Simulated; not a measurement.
# La2, r2SCAN: a self-consistent calculation at fixed positions

Program: an electronic-structure code (development build), plane waves with its own PAW datasets. The cell is a known structure type with other elements put in, then strained and with its atoms displaced. It was generated, and needn't be a real material.

## Input

Lengths are in Å, energies in eV and positions fractional. Keys for the starting density, mixing and convergence are left out.

```yaml
crystal:
  lattice:
    - [1.909002, 3.217294, 0.057843]
    - [-1.976867, 3.256476, 0.026608]
    - [0.049184, 0.076776, 6.087921]
  atoms:
    - { symbol: La, position: [0.320105, 0.291167, 0.229361] }
    - { symbol: La, position: [0.640743, 0.657529, 0.747111] }
kpoints:
  mp_grid: { grid: [5, 5, 3], shift: [0.0, 0.5, 0.0] }
magnetization:
  spin_polarized: false
scf:
  occupations: { method: fermi_dirac }
  lower_state_search: "off"
hamiltonian:
  pseudopotentials: { kind: paw }
  xc: r2scan
basis:
  ecutwfc: 500
```

## Result

- Free energy: -12529.3762 eV per cell, -6264.6881 eV per atom (its zero depends on the PAW datasets)
- Energy extrapolated to zero smearing: -12529.3266 eV per cell
- Valence electrons: 22
- k-points at the start of the run: 38
- Spin: not polarised

Electrons near each atom are the smooth valence density's integral over a sphere (radii in Å: La 1.40). The spheres may overlap, only waves up to 11 Å⁻¹ are summed, and the values aren't ionic charges.

| Atom | Electrons |
|---|---|
| La 1 | 8.23 |
| La 2 | 8.23 |

Long-wave Fourier components of the smooth valence density, as its integral over the cell times exp(-iG·r), in electrons:

| h k l | d, Å | Re | Im |
|---|---|---|---|
| 0 0 1 | 6.086 | 0.95 | 0.07 |
| 0 1 0 | 3.362 | -3.78 | -0.61 |
| 1 0 0 | 3.300 | -4.84 | -0.60 |
| 1 1 0 | 3.236 | -4.72 | -1.38 |
| 0 0 2 | 3.043 | -7.80 | -1.16 |
| 0 1 -1 | 2.944 | 6.70 | 0.59 |
| 0 1 1 | 2.942 | -6.89 | -1.65 |
| 1 0 1 | 2.935 | -6.45 | -1.29 |
| 1 1 1 | 2.888 | 5.48 | 2.05 |
| 1 0 -1 | 2.869 | 5.88 | 0.29 |
| 1 1 -1 | 2.827 | -5.94 | -1.27 |
| 1 0 2 | 2.268 | 1.92 | 0.53 |
| 0 1 -2 | 2.257 | 2.19 | 0.03 |
| 0 1 2 | 2.255 | 1.32 | 0.42 |

This state isn't known to be the ground state.
